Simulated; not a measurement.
# Na2Ge2Au2, PBE with spin-orbit coupling: a self-consistent calculation at fixed positions

Program: an electronic-structure code (development build), plane waves with its own PAW datasets. The cell matches entry 1510167 of the Crystallography Open Database, at 0.978 times its volume per atom.

## Input

Lengths are in Å, energies in eV and positions fractional. Keys for the starting density, mixing and convergence are left out.

```yaml
crystal:
  lattice:
    - [-2.194916, 3.592674, 3.738108]
    - [4.389832, 0.0, 0.0]
    - [2.194916, 3.592674, -3.738108]
  atoms:
    - { symbol: Na, position: [0.5913, 0.5913, 0.4087] }
    - { symbol: Na, position: [0.2201, 0.7201, 0.7799] }
    - { symbol: Ge, position: [0.64643, 0.32323, 0.99997] }
    - { symbol: Ge, position: [3.0e-05, 0.32323, 0.35357] }
    - { symbol: Au, position: [0.2028, 0.0, 0.2028] }
    - { symbol: Au, position: [0.7972, 0.0, 0.7972] }
kpoints:
  mp_grid: { grid: [4, 5, 4], shift: [0.5, 0.0, 0.5] }
magnetization:
  noncollinear: true
  spin_orbit: true
scf:
  occupations: { method: cold, width: 0.0156 }
hamiltonian:
  pseudopotentials: { kind: paw_fr }
  xc: pbe
basis:
  ecutwfc: 420
```

## Result

- Free energy: -37938.4530 eV per cell, -6323.0755 eV per atom (its zero depends on the PAW datasets)
- Energy extrapolated to zero smearing: -37938.4529 eV per cell
- Valence electrons: 84
- k-points at the start of the run: 26
- Spin: spinor wavefunctions, with every site's spin moment under 0.01 μB

Electrons near each atom are the smooth valence density's integral over a sphere (radii in Å: Na 1.40, Ge 1.40, Au 1.40). The spheres may overlap, only waves up to 11 Å⁻¹ are summed, and the values aren't ionic charges.

| Atom | Electrons |
|---|---|
| Na 1 | 8.38 |
| Na 2 | 8.38 |
| Ge 3 | 13.03 |
| Ge 4 | 13.03 |
| Au 5 | 17.95 |
| Au 6 | 17.95 |

Long-wave Fourier components of the smooth valence density, as its integral over the cell times exp(-iG·r), in electrons:

| h k l | d, Å | Re | Im |
|---|---|---|---|
| 0 0 1 | 5.181 | 8.96 | -6.16 |
| 1 0 0 | 5.181 | 8.96 | 6.16 |
| 0 1 0 | 3.785 | 10.7 | -8.39 |
| 1 -1 -1 | 3.785 | 10.7 | -8.40 |
| 0 1 1 | 3.746 | -1.58 | 0.00 |
| 1 -1 0 | 3.746 | -1.58 | 0.00 |
| 1 0 -1 | 3.738 | 10.7 | 7.92 |
| 1 0 1 | 3.593 | -21.0 | 0.00 |
| 0 1 -1 | 2.646 | 19.2 | -9.75 |
| 1 1 0 | 2.646 | 19.2 | -9.75 |
| 1 -1 -2 | 2.646 | 19.2 | -9.75 |
| 2 -1 -1 | 2.646 | 19.2 | -9.75 |
| 0 1 2 | 2.606 | -18.5 | -19.1 |
| 1 -1 1 | 2.606 | -18.5 | -19.1 |

This state isn't known to be the ground state.
